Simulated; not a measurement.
# Na2Br12Y2Cs4, a composed functional: a self-consistent calculation at fixed positions

Program: an electronic-structure code (development build), plane waves with its own PAW datasets. The cell is a slab in vacuum. It was generated, and needn't be a real material.

## Input

Lengths are in Å, energies in eV and positions fractional. Keys for the starting density, mixing and convergence are left out.

```yaml
crystal:
  lattice:
    - [8.116465, 0.0, 0.0]
    - [-4.055819, -7.050878, 0.0]
    - [0.0, 0.0, 25.236555]
  atoms:
    - { symbol: Na, position: [0.294209, 0.705208, 0.15683] }
    - { symbol: Na, position: [0.980128, 0.057632, 0.432608] }
    - { symbol: Br, position: [0.953106, 0.514657, 0.229981] }
    - { symbol: Br, position: [0.646179, 0.874945, 0.499114] }
    - { symbol: Br, position: [0.138063, 0.842041, 0.109147] }
    - { symbol: Br, position: [0.787517, 0.229784, 0.362177] }
    - { symbol: Br, position: [0.647242, 0.916027, 0.104247] }
    - { symbol: Br, position: [0.314699, 0.208254, 0.352449] }
    - { symbol: Br, position: [0.455889, 0.558198, 0.231725] }
    - { symbol: Br, position: [0.081528, 0.844171, 0.484578] }
    - { symbol: Br, position: [0.118421, 0.374365, 0.098661] }
    - { symbol: Br, position: [0.779141, 0.6881, 0.368999] }
    - { symbol: Br, position: [0.460697, 0.079926, 0.236051] }
    - { symbol: Br, position: [0.142337, 0.394226, 0.481692] }
    - { symbol: "Y", position: [0.928256, 0.00564, 0.027967] }
    - { symbol: "Y", position: [0.62844, 0.375896, 0.302703] }
    - { symbol: Cs, position: [0.62595, 0.359334, 0.086662] }
    - { symbol: Cs, position: [0.306001, 0.744492, 0.36583] }
    - { symbol: Cs, position: [0.984978, 0.081757, 0.240715] }
    - { symbol: Cs, position: [0.624346, 0.380076, 0.503153] }
kpoints:
  mp_grid: { grid: [3, 3, 1], shift: [0.0, 0.0, 0.0] }
magnetization:
  spin_polarized: false
scf:
  occupations: { method: fermi_dirac }
  lower_state_search: "off"
hamiltonian:
  pseudopotentials: { kind: paw }
  xc: { exchange: r2scan, correlation: pbe }
basis:
  ecutwfc: 500
```

## Result

- Free energy: -66978.2554 eV per cell, -3348.9128 eV per atom (its zero depends on the PAW datasets)
- Energy extrapolated to zero smearing: -66978.0627 eV per cell
- Valence electrons: 160
- k-points at the start of the run: 5
- Spin: not polarised

Electrons near each atom are the smooth valence density's integral over a sphere (radii in Å: Na 1.40, Br 1.40, Y 1.40, Cs 1.40). The spheres may overlap, only waves up to 11 Å⁻¹ are summed, and the values aren't ionic charges.

| Atom | Electrons |
|---|---|
| Na 1 | 8.40 |
| Na 2 | 8.31 |
| Br 3 | 6.14 |
| Br 4 | 5.97 |
| Br 5 | 6.11 |
| Br 6 | 6.19 |
| Br 7 | 6.11 |
| Br 8 | 6.23 |
| Br 9 | 6.13 |
| Br 10 | 6.02 |
| Br 11 | 6.08 |
| Br 12 | 6.15 |
| Br 13 | 6.18 |
| Br 14 | 6.03 |
| Y 15 | 8.51 |
| Y 16 | 8.84 |
| Cs 17 | 6.67 |
| Cs 18 | 6.68 |
| Cs 19 | 6.68 |
| Cs 20 | 6.68 |

Long-wave Fourier components of the smooth valence density, as its integral over the cell times exp(-iG·r), in electrons:

| h k l | d, Å | Re | Im |
|---|---|---|---|
| 0 0 1 | 25.237 | -18.4 | -93.8 |
| 0 0 2 | 12.618 | 8.53 | -0.25 |
| 0 0 3 | 8.412 | -13.6 | -26.0 |
| 0 1 0 | 7.051 | 4.99 | -5.16 |
| 1 0 0 | 7.035 | 6.91 | 5.55 |
| 1 -1 0 | 7.034 | 4.26 | 0.94 |
| 0 1 1 | 6.791 | -0.52 | 8.25 |
| 0 1 -1 | 6.791 | 8.07 | 1.73 |
| 1 0 1 | 6.777 | 0.40 | -2.20 |
| 1 0 -1 | 6.777 | 2.95 | -7.18 |
| 1 -1 1 | 6.775 | -8.58 | 12.1 |
| 1 -1 -1 | 6.775 | -2.40 | 2.78 |
| 0 0 4 | 6.309 | 5.98 | -8.44 |
| 0 1 2 | 6.155 | 25.9 | 4.70 |

This state isn't known to be the ground state.
